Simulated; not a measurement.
# Cd4Te4Zn2, r2SCAN: a self-consistent calculation at fixed positions

Program: an electronic-structure code (development build), plane waves with its own PAW datasets. The cell is a known structure type with other elements put in, at an estimated volume, with no exact symmetry. It was generated, and needn't be a real material.

## Input

Lengths are in Å, energies in eV and positions fractional. Keys for the starting density, mixing and convergence are left out.

```yaml
crystal:
  lattice:
    - [-0.30012692, 0.03080484, 6.63264024]
    - [7.33445751, 0.13580087, -0.33476778]
    - [3.94688534, 6.8218838, -3.45091426]
  atoms:
    - { symbol: Cd, position: [0.190216, 0.165032, 0.32028] }
    - { symbol: Cd, position: [0.889771, 0.833867, 0.726101] }
    - { symbol: Cd, position: [0.348315, 0.467811, 0.723103] }
    - { symbol: Cd, position: [0.700924, 0.527078, 0.281129] }
    - { symbol: Te, position: [0.911012, 0.27996, 0.790019] }
    - { symbol: Te, position: [0.105095, 0.692847, 0.208102] }
    - { symbol: Te, position: [0.611032, 0.086873, 0.209004] }
    - { symbol: Te, position: [0.453304, 0.888583, 0.831986] }
    - { symbol: Zn, position: [0.256552, 0.004779, 0.990176] }
    - { symbol: Zn, position: [0.798394, 0.03369, 0.987619] }
kpoints:
  mp_grid: { grid: [3, 3, 3], shift: [0.5, 0.0, 0.5] }
magnetization:
  spin_polarized: false
scf:
  occupations: { method: fermi_dirac }
  lower_state_search: "off"
hamiltonian:
  pseudopotentials: { kind: paw }
  xc: r2scan
basis:
  ecutwfc: 500
```

## Result

- Free energy: -67701.7300 eV per cell, -6770.1730 eV per atom (its zero depends on the PAW datasets)
- Energy extrapolated to zero smearing: -67701.6625 eV per cell
- Valence electrons: 168
- k-points at the start of the run: 14
- Spin: not polarised

Electrons near each atom are the smooth valence density's integral over a sphere (radii in Å: Cd 1.40, Te 1.40, Zn 1.40). The spheres may overlap, only waves up to 11 Å⁻¹ are summed, and the values aren't ionic charges.

| Atom | Electrons |
|---|---|
| Cd 1 | 18.51 |
| Cd 2 | 18.52 |
| Cd 3 | 18.53 |
| Cd 4 | 18.50 |
| Te 5 | 14.39 |
| Te 6 | 14.15 |
| Te 7 | 14.08 |
| Te 8 | 14.13 |
| Zn 9 | 11.42 |
| Zn 10 | 11.77 |

Long-wave Fourier components of the smooth valence density, as its integral over the cell times exp(-iG·r), in electrons:

| h k l | d, Å | Re | Im |
|---|---|---|---|
| 0 0 1 | 6.766 | 22.6 | 1.83 |
| 0 1 1 | 6.535 | 17.5 | 6.42 |
| 0 1 0 | 6.329 | 19.4 | -2.01 |
| 1 0 0 | 5.969 | 6.09 | 0.46 |
| 1 0 -1 | 5.912 | -4.06 | 1.41 |
| 1 -1 -1 | 5.141 | 14.9 | -2.89 |
| 1 1 0 | 4.695 | -2.30 | 2.41 |
| 1 -1 -2 | 4.128 | -8.31 | -1.08 |
| 1 -1 0 | 4.059 | 9.87 | -2.35 |
| 1 1 1 | 3.918 | -10.8 | 9.93 |
| 0 1 2 | 3.906 | 41.0 | 5.25 |
| 1 1 -1 | 3.799 | 20.6 | -8.74 |
| 0 1 -1 | 3.774 | 34.8 | 1.61 |
| 1 0 1 | 3.747 | -0.80 | 5.60 |

This state isn't known to be the ground state.
